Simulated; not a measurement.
# Na2Re2P2, a composed functional: a self-consistent calculation at fixed positions

Program: an electronic-structure code (development build), plane waves with its own PAW datasets. The cell is a known structure type with other elements put in, at an estimated volume. It was generated, and needn't be a real material.

## Input

Lengths are in Å, energies in eV and positions fractional. Keys for the starting density, mixing and convergence are left out.

```yaml
crystal:
  lattice:
    - [3.88873948, 0.0, 0.0]
    - [-1.94436974, 3.36775032, 0.0]
    - [0.0, 0.0, 9.10901589]
  atoms:
    - { symbol: Na, position: [0.0, 0.0, 0.0], spin: 0.0 }
    - { symbol: Na, position: [0.0, 0.0, 0.5], spin: 0.0 }
    - { symbol: Re, position: [0.3333, 0.6667, 0.75], spin: 2.0 }
    - { symbol: Re, position: [0.6666, 0.3333, 0.25], spin: -2.0 }
    - { symbol: P, position: [0.3333, 0.6667, 0.25], spin: 0.0 }
    - { symbol: P, position: [0.6666, 0.3333, 0.75], spin: 0.0 }
kpoints:
  mp_grid: { grid: [5, 5, 2], shift: [0, 0, 0] }
magnetization:
  spin_polarized: true
scf:
  occupations: { method: fermi_dirac }
hamiltonian:
  pseudopotentials: { kind: paw }
  xc:
    exchange: pbe
    correlation: pbe
    exx: [{ coeff: 0.357, omega: 0.639 }, { coeff: 0.052 }]
basis:
  ecutwfc: 420
```

## Result

- Free energy: -26221.9837 eV per cell, -4370.3306 eV per atom (its zero depends on the PAW datasets)
- Energy extrapolated to zero smearing: -26221.9433 eV per cell
- Valence electrons: 58
- k-points at the start of the run: 26
- Spin: collinear
- Total spin moment of the cell: about 1.3 μB

Electrons near each atom are the smooth valence density's integral over a sphere (radii in Å: Na 1.40, Re 1.40, P 1.39). The spheres may overlap, only waves up to 11 Å⁻¹ are summed, and the values aren't ionic charges. The spin moments are the program's own, from other spheres that don't overlap.

| Atom | Electrons | Spin moment, μB |
|---|---|---|
| Na 1 | 8.33 | 0.01 |
| Na 2 | 8.33 | 0.01 |
| Re 3 | 13.96 | 0.48 |
| Re 4 | 13.97 | 0.22 |
| P 5 | 5.32 | -0.01 |
| P 6 | 5.32 | -0.03 |

Long-wave Fourier components of the smooth valence density, as its integral over the cell times exp(-iG·r), in electrons:

| h k l | d, Å | Re | Im |
|---|---|---|---|
| 0 0 1 | 9.109 | 0.00 | -0.03 |
| 0 0 2 | 4.554 | -14.0 | 0.00 |
| 0 1 0 | 3.368 | 2.49 | -0.09 |
| 1 0 0 | 3.368 | 2.48 | 0.09 |
| 1 -1 0 | 3.368 | 2.48 | -0.10 |
| 0 1 1 | 3.159 | -11.7 | 0.04 |
| 0 1 -1 | 3.159 | 11.7 | -0.04 |
| 1 0 1 | 3.159 | 11.6 | 0.04 |
| 1 0 -1 | 3.159 | -11.6 | -0.04 |
| 1 -1 1 | 3.159 | -11.6 | 0.04 |
| 1 -1 -1 | 3.159 | 11.6 | -0.04 |
| 0 0 3 | 3.036 | 0.00 | -0.20 |
| 0 1 2 | 2.708 | 21.5 | -0.05 |
| 0 1 -2 | 2.708 | 21.5 | -0.05 |

This state isn't known to be the ground state.
